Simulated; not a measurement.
# Ca4K2As4, r2SCAN: a self-consistent calculation at fixed positions

Program: an electronic-structure code (development build), plane waves with its own PAW datasets. The cell is a known structure type with other elements put in, at an estimated volume. It was generated, and needn't be a real material.

## Input

Lengths are in Å, energies in eV and positions fractional. Keys for the starting density, mixing and convergence are left out.

```yaml
crystal:
  lattice:
    - [4.500799, 0.0, 0.0]
    - [2.250399, -8.605928, 0.0]
    - [0.0, 0.0, -7.447074]
  atoms:
    - { symbol: Ca, position: [0.30024, 0.39952, 0.4339] }
    - { symbol: Ca, position: [0.69976, 0.60048, 0.9339] }
    - { symbol: Ca, position: [0.46813, 0.06374, 0.77097] }
    - { symbol: Ca, position: [0.53187, 0.93626, 0.27097] }
    - { symbol: K, position: [0.09918, 0.80164, 0.60716] }
    - { symbol: K, position: [0.90082, 0.19836, 0.10716] }
    - { symbol: As, position: [0.06407, 0.87186, 0.98353] }
    - { symbol: As, position: [0.93593, 0.12814, 0.48353] }
    - { symbol: As, position: [0.32003, 0.35994, 0.99999] }
    - { symbol: As, position: [0.67997, 0.64006, 0.49999] }
kpoints:
  mp_grid: { grid: [4, 2, 3], shift: [0.0, 0.0, 0.0] }
magnetization:
  spin_polarized: false
scf:
  occupations: { method: fermi_dirac }
  lower_state_search: "off"
hamiltonian:
  pseudopotentials: { kind: paw }
  xc: r2scan
basis:
  ecutwfc: 500
```

## Result

- Free energy: -29836.3020 eV per cell, -2983.6302 eV per atom (its zero depends on the PAW datasets)
- Energy extrapolated to zero smearing: -29836.1341 eV per cell
- Valence electrons: 118
- k-points at the start of the run: 12
- Spin: not polarised

Electrons near each atom are the smooth valence density's integral over a sphere (radii in Å: Ca 1.40, K 1.40, As 1.40). The spheres may overlap, only waves up to 11 Å⁻¹ are summed, and the values aren't ionic charges.

| Atom | Electrons |
|---|---|
| Ca 1 | 8.31 |
| Ca 2 | 8.31 |
| Ca 3 | 8.37 |
| Ca 4 | 8.37 |
| K 5 | 8.07 |
| K 6 | 8.07 |
| As 7 | 14.07 |
| As 8 | 14.07 |
| As 9 | 14.06 |
| As 10 | 14.06 |

Long-wave Fourier components of the smooth valence density, as its integral over the cell times exp(-iG·r), in electrons:

| h k l | d, Å | Re | Im |
|---|---|---|---|
| 0 1 0 | 8.606 | 8.85 | 0.00 |
| 0 1 1 | 5.631 | -8.24 | -4.50 |
| 0 1 -1 | 5.631 | 8.24 | -4.50 |
| 1 0 0 | 4.354 | 4.56 | 0.00 |
| 1 1 0 | 4.354 | 4.55 | 0.00 |
| 0 2 0 | 4.303 | -1.79 | 0.00 |
| 1 0 1 | 3.759 | 2.80 | -13.6 |
| 1 0 -1 | 3.759 | -2.80 | -13.6 |
| 1 1 1 | 3.759 | -2.80 | 13.6 |
| 1 1 -1 | 3.759 | 2.80 | 13.6 |
| 0 2 1 | 3.726 | 7.43 | 27.4 |
| 0 2 -1 | 3.726 | -7.43 | 27.4 |
| 0 0 2 | 3.724 | 44.5 | 6.21 |
| 1 2 0 | 3.541 | 26.1 | 0.00 |

This state isn't known to be the ground state.
